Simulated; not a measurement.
# NiCr2S4, r2SCAN +U: a self-consistent calculation at fixed positions

Program: an electronic-structure code (development build), plane waves with its own PAW datasets. The cell is strained, with displaced atoms. It was generated, and needn't be a real material.

## Input

Lengths are in Å, energies in eV and positions fractional. Keys for the starting density, mixing and convergence are left out.

```yaml
crystal:
  lattice:
    - [-0.072498, 3.444009, 0.055842]
    - [6.160794, -0.125918, -0.059124]
    - [-2.955351, 1.691867, -5.287113]
  atoms:
    - { symbol: Ni, position: [0.484499, 0.504453, 0.003448] }
    - { symbol: Cr, position: [0.245611, 0.770522, 0.516267] }
    - { symbol: Cr, position: [0.74354, 0.235, 0.49006] }
    - { symbol: S, position: [0.860738, 0.472974, 0.266859] }
    - { symbol: S, position: [0.140384, 0.521084, 0.740809] }
    - { symbol: S, position: [0.399174, 0.942528, 0.235212] }
    - { symbol: S, position: [0.605475, 0.055348, 0.761491] }
kpoints:
  mp_grid: { grid: [5, 4, 4], shift: [0.0, 0.0, 0.5] }
magnetization:
  spin_polarized: true
scf:
  occupations: { method: fermi_dirac }
hamiltonian:
  pseudopotentials: { kind: paw }
  xc: r2scan
  hubbard:
    projectors: all-electron-ortho-atomic
    sites:
      - { species: Cr, l: d, u_eff: 3.55 }
      - { species: Ni, l: d, u_eff: 5.03 }
basis:
  ecutwfc: 500
```

## Result

- Free energy: -16234.4917 eV per cell, -2319.2131 eV per atom (its zero depends on the PAW datasets)
- Energy extrapolated to zero smearing: -16234.4908 eV per cell
- Valence electrons: 70
- k-points at the start of the run: 40
- Spin: collinear
- Total spin moment of the cell: about 8.0 μB

Electrons near each atom are the smooth valence density's integral over a sphere (radii in Å: Ni 1.38, Cr 1.40, S 1.32). The spheres may overlap, only waves up to 11 Å⁻¹ are summed, and the values aren't ionic charges. The spin moments are the program's own, from other spheres that don't overlap.

| Atom | Electrons | Spin moment, μB |
|---|---|---|
| Ni 1 | 17.52 | 1.59 |
| Cr 2 | 13.37 | 3.00 |
| Cr 3 | 13.40 | 3.00 |
| S 4 | 5.55 | -0.05 |
| S 5 | 5.57 | -0.05 |
| S 6 | 5.49 | -0.16 |
| S 7 | 5.50 | -0.15 |

Long-wave Fourier components of the smooth valence density, as the integral over the cell of the density times exp(-iG·r), in electrons:

| h k l | d, Å | Re | Im |
|---|---|---|---|
| 0 1 0 | 5.423 | -13.9 | 0.29 |
| 0 0 1 | 5.341 | -7.74 | 0.15 |
| 0 1 -1 | 5.244 | -17.1 | 0.20 |
| 1 0 0 | 3.306 | -15.1 | -1.32 |
| 1 0 1 | 3.244 | -11.8 | -1.15 |
| 0 1 1 | 3.135 | -15.4 | 0.86 |
| 0 2 -1 | 3.076 | 27.0 | -0.89 |
| 1 -1 1 | 3.056 | 27.1 | 2.18 |
| 0 1 -2 | 3.031 | -14.6 | 0.19 |
| 1 1 0 | 2.953 | 26.2 | 1.22 |
| 0 2 0 | 2.711 | 3.35 | 0.08 |
| 1 -1 0 | 2.709 | -12.0 | 0.88 |
| 0 0 2 | 2.670 | 21.3 | -1.12 |
| 0 2 -2 | 2.622 | -11.4 | -0.54 |

This state isn't known to be the ground state.
